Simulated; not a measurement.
# HSnSrGa, r2SCAN: a self-consistent calculation at fixed positions

Program: an electronic-structure code (development build), plane waves with its own PAW datasets. The cell is a known structure type with other elements put in, at an estimated volume, with no exact symmetry. It was generated, and needn't be a real material.

## Input

Lengths are in Å, energies in eV and positions fractional. Keys for the starting density, mixing and convergence are left out.

```yaml
crystal:
  lattice:
    - [2.0865011, 3.77016041, 0.01581524]
    - [-2.19436219, 3.83243422, -0.01219811]
    - [0.03309102, 0.00246682, 5.1223545]
  atoms:
    - { symbol: H, position: [0.686338, 0.657872, 0.948413] }
    - { symbol: Sn, position: [0.333671, 0.310235, 0.450343] }
    - { symbol: Sr, position: [0.925409, 0.067455, 0.021729] }
    - { symbol: Ga, position: [0.590273, 0.735185, 0.534383] }
kpoints:
  mp_grid: { grid: [5, 5, 4], shift: [0.5, 0.5, 0.5] }
magnetization:
  spin_polarized: false
scf:
  occupations: { method: gaussian, width: 0.1497 }
  lower_state_search: "off"
hamiltonian:
  pseudopotentials: { kind: paw }
  xc: r2scan
basis:
  ecutwfc: 500
```

## Result

- Free energy: -13400.7700 eV per cell, -3350.1925 eV per atom (its zero depends on the PAW datasets)
- Energy extrapolated to zero smearing: -13400.7698 eV per cell
- Valence electrons: 38
- k-points at the start of the run: 50
- Spin: not polarised

Electrons near each atom are the smooth valence density's integral over a sphere (radii in Å: H 0.66, Sn 1.40, Sr 1.40, Ga 1.40). The spheres may overlap, only waves up to 11 Å⁻¹ are summed, and the values aren't ionic charges.

| Atom | Electrons |
|---|---|
| H 1 | 0.64 |
| Sn 2 | 12.62 |
| Sr 3 | 8.05 |
| Ga 4 | 12.27 |

Long-wave Fourier components of the smooth valence density, as its integral over the cell times exp(-iG·r), in electrons:

| h k l | d, Å | Re | Im |
|---|---|---|---|
| 0 0 1 | 5.122 | -13.7 | -1.80 |
| 1 1 0 | 3.800 | -5.42 | -1.78 |
| 0 1 0 | 3.776 | 0.21 | -0.69 |
| 1 0 0 | 3.684 | -8.57 | 0.44 |
| 0 1 -1 | 3.055 | 12.4 | -2.92 |
| 1 1 1 | 3.054 | 17.3 | 1.28 |
| 1 1 -1 | 3.050 | 9.21 | 1.42 |
| 0 1 1 | 3.023 | 2.74 | -2.81 |
| 1 0 1 | 3.008 | 12.0 | 3.71 |
| 1 0 -1 | 2.974 | 18.2 | 5.64 |
| 0 0 2 | 2.561 | 17.3 | 0.00 |
| 1 2 0 | 2.208 | 15.7 | -2.16 |
| 2 1 0 | 2.153 | 14.9 | 5.73 |
| 1 -1 0 | 2.140 | 12.2 | 6.88 |

This state isn't known to be the ground state.
